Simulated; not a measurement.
# Ge4Ag4Ba2, PBE: a self-consistent calculation at fixed positions

Program: an electronic-structure code (development build), plane waves with its own PAW datasets. The cell is strained, with displaced atoms. It was generated, and needn't be a real material.

## Input

Lengths are in Å, energies in eV and positions fractional. Keys for the starting density, mixing and convergence are left out.

```yaml
crystal:
  lattice:
    - [-2.236274, 2.525431, 5.287092]
    - [4.658188, -0.003643, 0.081096]
    - [2.228988, 7.254896, -5.152514]
  atoms:
    - { symbol: Ge, position: [0.086665, 0.373132, 0.313126] }
    - { symbol: Ge, position: [0.585877, 0.390376, 0.819284] }
    - { symbol: Ge, position: [0.444915, 0.645972, 0.180245] }
    - { symbol: Ge, position: [0.941901, 0.662376, 0.686812] }
    - { symbol: Ag, position: [0.089177, 0.239187, 0.647249] }
    - { symbol: Ag, position: [0.60991, 0.239633, 0.097054] }
    - { symbol: Ag, position: [0.353903, 0.757764, 0.879854] }
    - { symbol: Ag, position: [0.87896, 0.801368, 0.375479] }
    - { symbol: Ba, position: [0.018237, 0.006402, 0.975085] }
    - { symbol: Ba, position: [0.51715, 0.001706, 0.500913] }
kpoints:
  mp_grid: { grid: [3, 4, 2], shift: [0.0, 0.5, 0.0] }
magnetization:
  spin_polarized: false
scf:
  occupations: { method: fermi_dirac }
  lower_state_search: "off"
hamiltonian:
  pseudopotentials: { kind: paw }
  xc: pbe
basis:
  ecutwfc: 420
```

## Result

- Free energy: -59443.6189 eV per cell, -5944.3619 eV per atom (its zero depends on the PAW datasets)
- Energy extrapolated to zero smearing: -59443.5383 eV per cell
- Valence electrons: 152
- k-points at the start of the run: 12
- Spin: not polarised

Electrons near each atom are the smooth valence density's integral over a sphere (radii in Å: Ge 1.40, Ag 1.40, Ba 1.40). The spheres may overlap, only waves up to 11 Å⁻¹ are summed, and the values aren't ionic charges.

| Atom | Electrons |
|---|---|
| Ge 1 | 12.79 |
| Ge 2 | 12.90 |
| Ge 3 | 12.88 |
| Ge 4 | 13.03 |
| Ag 5 | 18.17 |
| Ag 6 | 18.14 |
| Ag 7 | 18.10 |
| Ag 8 | 18.05 |
| Ba 9 | 7.42 |
| Ba 10 | 7.37 |

Long-wave Fourier components of the smooth valence density, as its integral over the cell times exp(-iG·r), in electrons:

| h k l | d, Å | Re | Im |
|---|---|---|---|
| 0 0 1 | 8.780 | 5.16 | 5.12 |
| 1 0 0 | 5.800 | 3.19 | 0.14 |
| 1 0 -1 | 5.290 | -49.8 | -9.53 |
| 1 0 1 | 4.487 | -27.9 | 2.31 |
| 0 0 2 | 4.390 | -17.7 | 3.18 |
| 0 1 0 | 4.318 | -10.8 | 2.36 |
| 1 -1 -1 | 4.207 | -29.7 | -2.63 |
| 0 1 1 | 4.155 | -2.48 | -4.07 |
| 1 -1 0 | 4.111 | 2.02 | 2.84 |
| 1 0 -2 | 3.844 | -11.8 | 2.60 |
| 0 1 -1 | 3.645 | -5.19 | -0.71 |
| 1 -1 -2 | 3.541 | -8.39 | -9.38 |
| 1 -1 1 | 3.375 | -4.72 | -8.30 |
| 0 1 2 | 3.368 | -3.54 | -0.27 |

This state isn't known to be the ground state.
